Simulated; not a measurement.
# Sc2Al2O2C, r2SCAN: a self-consistent calculation at fixed positions

Program: an electronic-structure code (development build), plane waves with its own PAW datasets. The cell is a crystal's, with a point defect. It was generated, and needn't be a real material.

## Input

Lengths are in Å, energies in eV and positions fractional. Keys for the starting density, mixing and convergence are left out.

```yaml
crystal:
  lattice:
    - [1.68323, 2.77824, 0.00738]
    - [-1.582434, 2.720046, 0.007913]
    - [-0.035239, -1.805573, 10.152951]
  atoms:
    - { symbol: Sc, position: [0.996486, 0.984539, 0.008988] }
    - { symbol: Sc, position: [0.482352, 0.468679, 0.502702] }
    - { symbol: Al, position: [0.713941, 0.762414, 0.201701] }
    - { symbol: Al, position: [0.275237, 0.270977, 0.775497] }
    - { symbol: O, position: [0.182496, 0.134025, 0.588652] }
    - { symbol: O, position: [0.872503, 0.744054, 0.41181] }
    - { symbol: C, position: [0.360131, 0.391509, 0.156351] }
kpoints:
  mp_grid: { grid: [6, 6, 2], shift: [0.0, 0.5, 0.0] }
magnetization:
  spin_polarized: false
scf:
  occupations: { method: fermi_dirac }
  lower_state_search: "off"
hamiltonian:
  pseudopotentials: { kind: paw }
  xc: r2scan
total_charge: -2
basis:
  ecutwfc: 500
```

## Result

- Free energy: -6735.8145 eV per cell, -962.2592 eV per atom (its zero depends on the PAW datasets)
- Energy extrapolated to zero smearing: -6735.7740 eV per cell
- Valence electrons: 46
- k-points at the start of the run: 36
- Spin: not polarised

Electrons near each atom are the smooth valence density's integral over a sphere (radii in Å: Sc 1.40, Al 1.40, O 0.95, C 1.06). The spheres may overlap, only waves up to 11 Å⁻¹ are summed, and the values aren't ionic charges.

| Atom | Electrons |
|---|---|
| Sc 1 | 10.08 |
| Sc 2 | 10.68 |
| Al 3 | 3.42 |
| Al 4 | 2.41 |
| O 5 | 5.94 |
| O 6 | 5.89 |
| C 7 | 4.23 |

Long-wave Fourier components of the smooth valence density, as its integral over the cell times exp(-iG·r), in electrons:

| h k l | d, Å | Re | Im |
|---|---|---|---|
| 0 0 1 | 10.158 | -6.48 | -3.47 |
| 0 0 2 | 5.079 | 18.0 | -4.87 |
| 0 0 3 | 3.386 | -3.07 | -1.62 |
| 1 0 0 | 2.840 | 3.14 | -3.18 |
| 1 0 -1 | 2.802 | 4.12 | 0.37 |
| 0 1 0 | 2.752 | 0.85 | -0.87 |
| 1 1 -1 | 2.735 | -1.21 | 0.45 |
| 0 1 -1 | 2.717 | 5.01 | -2.51 |
| 1 1 0 | 2.707 | 5.98 | 3.72 |
| 1 0 1 | 2.673 | 9.24 | 0.75 |
| 0 1 1 | 2.600 | 10.9 | 2.55 |
| 1 0 -2 | 2.581 | 9.84 | -2.05 |
| 1 1 -2 | 2.580 | 12.6 | 2.99 |
| 0 0 4 | 2.539 | 4.68 | -0.02 |

This state isn't known to be the ground state.
